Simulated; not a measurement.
# AsSiC4, PBE: a self-consistent calculation at fixed positions

Program: an electronic-structure code (development build), plane waves with its own PAW datasets. The cell is a known structure type with other elements put in, at an estimated volume. It was generated, and needn't be a real material.

## Input

Lengths are in Å, energies in eV and positions fractional. Keys for the starting density, mixing and convergence are left out.

```yaml
crystal:
  lattice:
    - [0.0, 4.661595, 0.0]
    - [4.661595, 0.0, 0.0]
    - [2.330797, 2.330797, -3.553185]
  atoms:
    - { symbol: As, position: [0.0, 0.0, 0.0] }
    - { symbol: Si, position: [0.75, 0.25, 0.5] }
    - { symbol: C, position: [0.4, 0.3, 0.72] }
    - { symbol: C, position: [0.7, 0.12, 0.28] }
    - { symbol: C, position: [0.88, 0.98, 0.72] }
    - { symbol: C, position: [0.02, 0.6, 0.28] }
kpoints:
  mp_grid: { grid: [5, 5, 5], shift: [0.0, 0.0, 0.0] }
magnetization:
  spin_polarized: false
scf:
  occupations: { method: cold, width: 0.047 }
  lower_state_search: "off"
hamiltonian:
  pseudopotentials: { kind: paw }
  xc: pbe
basis:
  ecutwfc: 420
```

## Result

- Free energy: -6474.3052 eV per cell, -1079.0509 eV per atom (its zero depends on the PAW datasets)
- Energy extrapolated to zero smearing: -6474.3046 eV per cell
- Valence electrons: 35
- k-points at the start of the run: 21
- Spin: not polarised

Electrons near each atom are the smooth valence density's integral over a sphere (radii in Å: As 1.40, Si 1.40, C 1.06). The spheres may overlap, only waves up to 11 Å⁻¹ are summed, and the values aren't ionic charges.

| Atom | Electrons |
|---|---|
| As 1 | 16.11 |
| Si 2 | 7.35 |
| C 3 | 4.08 |
| C 4 | 4.08 |
| C 5 | 4.08 |
| C 6 | 4.08 |

Long-wave Fourier components of the smooth valence density, as its integral over the cell times exp(-iG·r), in electrons:

| h k l | d, Å | Re | Im |
|---|---|---|---|
| 0 1 0 | 3.898 | 13.2 | -4.64 |
| 0 1 1 | 3.898 | 13.2 | 4.64 |
| 1 0 0 | 3.898 | 13.2 | 4.64 |
| 1 0 1 | 3.898 | 13.2 | -4.64 |
| 0 0 1 | 3.553 | 7.15 | 0.00 |
| 1 1 1 | 3.296 | 8.66 | 0.00 |
| 1 -1 0 | 3.296 | 8.66 | 0.00 |
| 1 1 0 | 2.417 | 9.21 | 5.90 |
| 1 -1 1 | 2.417 | 9.21 | 5.90 |
| 1 -1 -1 | 2.417 | 9.21 | -5.90 |
| 1 1 2 | 2.417 | 9.21 | -5.90 |
| 0 2 1 | 2.331 | 4.25 | 0.00 |
| 2 0 1 | 2.331 | 4.25 | 0.00 |
| 0 1 -1 | 2.112 | 6.44 | -0.51 |

This state isn't known to be the ground state.
